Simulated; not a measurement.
# F6CdRh, PBE: a self-consistent calculation at fixed positions

Program: an electronic-structure code (development build), plane waves with its own PAW datasets. The cell is a known structure type with other elements put in, at an estimated volume. It was generated, and needn't be a real material.

## Input

Lengths are in Å, energies in eV and positions fractional. Keys for the starting density, mixing and convergence are left out.

```yaml
crystal:
  lattice:
    - [5.144487, 0.0, 0.0]
    - [-2.572243, 4.455257, 0.0]
    - [-2.572243, 1.485086, 4.85756]
  atoms:
    - { symbol: F, position: [0.25, 0.083, 0.751] }
    - { symbol: F, position: [0.917, 0.416, 0.751] }
    - { symbol: F, position: [0.584, 0.75, 0.751] }
    - { symbol: F, position: [0.75, 0.917, 0.249] }
    - { symbol: F, position: [0.083, 0.584, 0.249] }
    - { symbol: F, position: [0.416, 0.25, 0.249] }
    - { symbol: Cd, position: [0.5, 0.5, 0.5] }
    - { symbol: Rh, position: [0.0, 0.0, 0.0] }
kpoints:
  mp_grid: { grid: [4, 4, 4], shift: [0.0, 0.0, 0.0] }
magnetization:
  spin_polarized: false
scf:
  occupations: { method: gaussian, width: 0.0442 }
  lower_state_search: "off"
hamiltonian:
  pseudopotentials: { kind: paw }
  xc: pbe
basis:
  ecutwfc: 420
```

## Result

- Free energy: -19503.3543 eV per cell, -2437.9193 eV per atom (its zero depends on the PAW datasets)
- Energy extrapolated to zero smearing: -19503.3467 eV per cell
- Valence electrons: 79
- k-points at the start of the run: 14
- Spin: not polarised

Electrons near each atom are the smooth valence density's integral over a sphere (radii in Å: F 0.96, Cd 1.40, Rh 1.40). The spheres may overlap, only waves up to 11 Å⁻¹ are summed, and the values aren't ionic charges.

| Atom | Electrons |
|---|---|
| F 1 | 6.63 |
| F 2 | 6.63 |
| F 3 | 6.63 |
| F 4 | 6.63 |
| F 5 | 6.63 |
| F 6 | 6.63 |
| Cd 7 | 18.95 |
| Rh 8 | 15.82 |

Long-wave Fourier components of the smooth valence density, as its integral over the cell times exp(-iG·r), in electrons:

| h k l | d, Å | Re | Im |
|---|---|---|---|
| 0 0 1 | 4.858 | -2.78 | 0.00 |
| 0 1 0 | 4.261 | -3.01 | 0.00 |
| 1 0 0 | 4.261 | -3.01 | 0.00 |
| 1 -1 -1 | 4.261 | -3.01 | 0.00 |
| 0 1 1 | 3.801 | 27.3 | 0.00 |
| 1 0 -1 | 3.801 | 27.3 | 0.00 |
| 1 -1 0 | 3.801 | 27.3 | 0.00 |
| 0 1 -1 | 2.820 | 22.7 | 0.00 |
| 1 0 1 | 2.820 | 22.7 | 0.00 |
| 1 -1 -2 | 2.820 | 22.7 | 0.00 |
| 1 1 0 | 2.572 | 6.36 | 0.00 |
| 1 -2 -1 | 2.572 | 6.36 | 0.00 |
| 2 -1 -1 | 2.572 | 6.36 | 0.00 |
| 0 1 2 | 2.439 | -2.95 | 0.00 |

This state isn't known to be the ground state.
